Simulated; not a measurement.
# Sn2S4Nb2, a composed functional: a self-consistent calculation at fixed positions

Program: an electronic-structure code (development build), plane waves with its own PAW datasets. The cell is a crystal's, with a point defect. It was generated, and needn't be a real material.

## Input

Lengths are in Å, energies in eV and positions fractional. Keys for the starting density, mixing and convergence are left out.

```yaml
crystal:
  lattice:
    - [3.334983, 0.048715, -0.027752]
    - [-1.625303, 2.813773, -0.016681]
    - [-0.145021, -0.18438, 17.298884]
  atoms:
    - { symbol: Sn, position: [0.998171, 0.017394, 0.16045] }
    - { symbol: S, position: [0.983688, 0.988324, 0.656654] }
    - { symbol: S, position: [0.014137, 0.013371, 0.341015] }
    - { symbol: S, position: [0.998998, 0.998837, 0.836305] }
    - { symbol: Nb, position: [0.319807, 0.653437, 0.24946] }
    - { symbol: Nb, position: [0.671501, 0.324044, 0.750793] }
    - { symbol: Sn, position: [0.007394, 0.013628, 0.997294] }
    - { symbol: S, position: [0.004535, 0.00207, 0.502344] }
kpoints:
  mp_grid: { grid: [4, 4, 1], shift: [0, 0, 0] }
magnetization:
  spin_polarized: false
scf:
  occupations: { method: fermi_dirac }
hamiltonian:
  pseudopotentials: { kind: paw }
  xc:
    exchange: pbe
    correlation: pbe
    exx: [{ coeff: 0.25, omega: 0.968 }, { coeff: 0.1 }]
basis:
  ecutwfc: 420
```

## Result

The hybrid ran on the mesh above. Its free energy and density were then corrected to a 6×6×1 mesh, by adding the change that a PBE run showed between the two meshes.

- Free energy: -24773.7687 eV per cell, -3096.7211 eV per atom (its zero depends on the PAW datasets)
- Valence electrons: 78
- k-points at the start of the run: 10
- Spin: not polarised

Electrons near each atom are the smooth valence density's integral over a sphere (radii in Å: Sn 1.40, S 1.32, Nb 1.40). The spheres may overlap, only waves up to 11 Å⁻¹ are summed, and the values aren't ionic charges.

| Atom | Electrons |
|---|---|
| Sn 1 | 12.87 |
| S 2 | 5.38 |
| S 3 | 5.38 |
| S 4 | 5.60 |
| Nb 5 | 11.96 |
| Nb 6 | 11.56 |
| Sn 7 | 12.14 |
| S 8 | 4.75 |

Long-wave Fourier components of the smooth valence density, as the integral over the cell of the density times exp(-iG·r), in electrons:

| h k l | d, Å | Re | Im |
|---|---|---|---|
| 0 0 1 | 17.294 | 11.9 | -6.33 |
| 0 0 2 | 8.647 | -17.9 | -6.62 |
| 0 0 3 | 5.765 | -0.42 | -0.03 |
| 0 0 4 | 4.324 | 18.6 | 5.08 |
| 0 0 5 | 3.459 | 8.95 | 6.50 |
| 1 0 0 | 2.912 | 19.5 | -0.56 |
| 1 0 -1 | 2.883 | 20.4 | 4.43 |
| 0 0 6 | 2.882 | 12.1 | 2.28 |
| 1 0 1 | 2.859 | -3.42 | -4.98 |
| 1 -1 0 | 2.838 | 17.7 | 1.66 |
| 0 1 0 | 2.837 | 18.0 | -1.93 |
| 0 1 -1 | 2.809 | -1.51 | 2.47 |
| 1 -1 -1 | 2.802 | -3.01 | 5.55 |
| 1 -1 1 | 2.799 | 19.5 | -3.94 |

This state isn't known to be the ground state.
